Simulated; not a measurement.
# Bi2O4SiGd, PBE +U: a self-consistent calculation at fixed positions

Program: an electronic-structure code (development build), plane waves with its own PAW datasets. The cell is a known structure type with other elements put in, at an estimated volume. It was generated, and needn't be a real material.

## Input

Lengths are in Å, energies in eV and positions fractional. Keys for the starting density, mixing and convergence are left out.

```yaml
crystal:
  lattice:
    - [3.79324487, 0.0, 0.0]
    - [0.0, 3.79324487, 0.0]
    - [0.0, 0.0, 8.73195949]
  atoms:
    - { symbol: Bi, position: [0.5, 0.5, 0.7176] }
    - { symbol: Bi, position: [0.5, 0.5, 0.2824] }
    - { symbol: O, position: [0.5, 0.0, 0.843] }
    - { symbol: O, position: [0.0, 0.5, 0.843] }
    - { symbol: O, position: [0.5, 0.0, 0.157] }
    - { symbol: O, position: [0.0, 0.5, 0.157] }
    - { symbol: Si, position: [0.0, 0.0, 0.5] }
    - { symbol: Gd, position: [0.0, 0.0, 0.0], spin: 7.0 }
kpoints:
  mp_grid: { grid: [5, 5, 2], shift: [0.5, 0.5, 0.5] }
magnetization:
  spin_polarized: true
scf:
  occupations: { method: methfessel_paxton, width: 0.143 }
hamiltonian:
  pseudopotentials: { kind: paw }
  xc: pbe
  hubbard:
    projectors: all-electron-ortho-atomic
    sites:
      - { species: Gd, l: f, u_eff: 2.57 }
      - { species: O, l: p, u_eff: 0.0 }
    v: [{ species: [Gd, O], l: [f, p], v: 0.31, r_cut: 2.808 }]
basis:
  ecutwfc: 420
```

## Result

- Free energy: -37031.2871 eV per cell, -4628.9109 eV per atom (its zero depends on the PAW datasets)
- Energy extrapolated to zero smearing: -37031.2863 eV per cell
- Valence electrons: 76
- k-points at the start of the run: 6
- Spin: collinear
- Total spin moment of the cell: about 5.8 μB

Electrons near each atom are the smooth valence density's integral over a sphere (radii in Å: Bi 1.40, O 0.95, Si 1.40, Gd 1.40). The spheres may overlap, only waves up to 11 Å⁻¹ are summed, and the values aren't ionic charges. The spin moments are the program's own, from other spheres that don't overlap.

| Atom | Electrons | Spin moment, μB |
|---|---|---|
| Bi 1 | 12.87 | -0.02 |
| Bi 2 | 12.87 | -0.02 |
| O 3 | 5.75 | -0.04 |
| O 4 | 5.75 | -0.04 |
| O 5 | 5.75 | -0.04 |
| O 6 | 5.75 | -0.04 |
| Si 7 | 2.84 | -0.57 |
| Gd 8 | 15.91 | 6.82 |

Long-wave Fourier components of the smooth valence density, as its integral over the cell times exp(-iG·r), in electrons:

| h k l | d, Å | Re | Im |
|---|---|---|---|
| 0 0 1 | 8.732 | 20.5 | 0.00 |
| 0 0 2 | 4.366 | -12.2 | 0.00 |
| 0 1 0 | 3.793 | -5.05 | 0.00 |
| 1 0 0 | 3.793 | -5.05 | 0.00 |
| 0 1 1 | 3.479 | 14.1 | 0.00 |
| 0 1 -1 | 3.479 | 14.1 | 0.00 |
| 1 0 1 | 3.479 | 14.1 | 0.00 |
| 1 0 -1 | 3.479 | 14.1 | 0.00 |
| 0 0 3 | 2.911 | 0.59 | 0.00 |
| 0 1 2 | 2.864 | 24.6 | 0.00 |
| 0 1 -2 | 2.864 | 24.6 | 0.00 |
| 1 0 2 | 2.864 | 24.6 | 0.00 |
| 1 0 -2 | 2.864 | 24.6 | 0.00 |
| 1 1 0 | 2.682 | 7.14 | 0.00 |

This state isn't known to be the ground state.
